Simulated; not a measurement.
# Nb2Mn, r2SCAN: a self-consistent calculation at fixed positions

Program: an electronic-structure code (development build), plane waves with its own PAW datasets. The cell is a known structure type with other elements put in, then strained and with its atoms displaced. It was generated, and needn't be a real material.

## Input

Lengths are in Å, energies in eV and positions fractional. Keys for the starting density, mixing and convergence are left out.

```yaml
crystal:
  lattice:
    - [0.01935, 2.555826, 0.084689]
    - [2.625276, 0.01935, 0.01182]
    - [1.294629, 1.089241, -6.506601]
  atoms:
    - { symbol: Nb, position: [0.344509, 0.279541, 0.365583] }
    - { symbol: Nb, position: [0.756946, 0.659583, 0.654534] }
    - { symbol: Mn, position: [0.020529, 0.007375, 0.006498] }
kpoints:
  mp_grid: { grid: [7, 7, 3], shift: [0.0, 0.0, 0.5] }
magnetization:
  spin_polarized: false
scf:
  occupations: { method: fermi_dirac }
  lower_state_search: "off"
hamiltonian:
  pseudopotentials: { kind: paw }
  xc: r2scan
basis:
  ecutwfc: 500
```

## Result

- Free energy: -13027.8044 eV per cell, -4342.6015 eV per atom (its zero depends on the PAW datasets)
- Energy extrapolated to zero smearing: -13027.7387 eV per cell
- Valence electrons: 41
- k-points at the start of the run: 74
- Spin: not polarised

Electrons near each atom are the smooth valence density's integral over a sphere (radii in Å: Nb 1.40, Mn 1.40). The spheres may overlap, only waves up to 11 Å⁻¹ are summed, and the values aren't ionic charges.

| Atom | Electrons |
|---|---|
| Nb 1 | 12.13 |
| Nb 2 | 12.14 |
| Mn 3 | 14.54 |

Long-wave Fourier components of the smooth valence density, as its integral over the cell times exp(-iG·r), in electrons:

| h k l | d, Å | Re | Im |
|---|---|---|---|
| 0 0 1 | 6.545 | -0.01 | 0.31 |
| 0 0 2 | 3.272 | 7.41 | -0.44 |
| 0 1 0 | 2.578 | 5.26 | -1.23 |
| 0 1 1 | 2.570 | 3.63 | -1.55 |
| 1 0 0 | 2.535 | 6.33 | -0.25 |
| 1 0 1 | 2.475 | 3.09 | 0.82 |
| 1 0 -1 | 2.266 | 16.6 | -2.91 |
| 0 1 -1 | 2.257 | 16.9 | 2.18 |
| 0 1 2 | 2.241 | 17.3 | -0.47 |
| 0 0 3 | 2.182 | 15.9 | -2.50 |
| 1 0 2 | 2.144 | 15.3 | -5.28 |
| 1 0 -2 | 1.888 | 1.38 | 0.75 |
| 0 1 -2 | 1.861 | 1.90 | -1.37 |
| 0 1 3 | 1.846 | 2.21 | -1.14 |

This state isn't known to be the ground state.
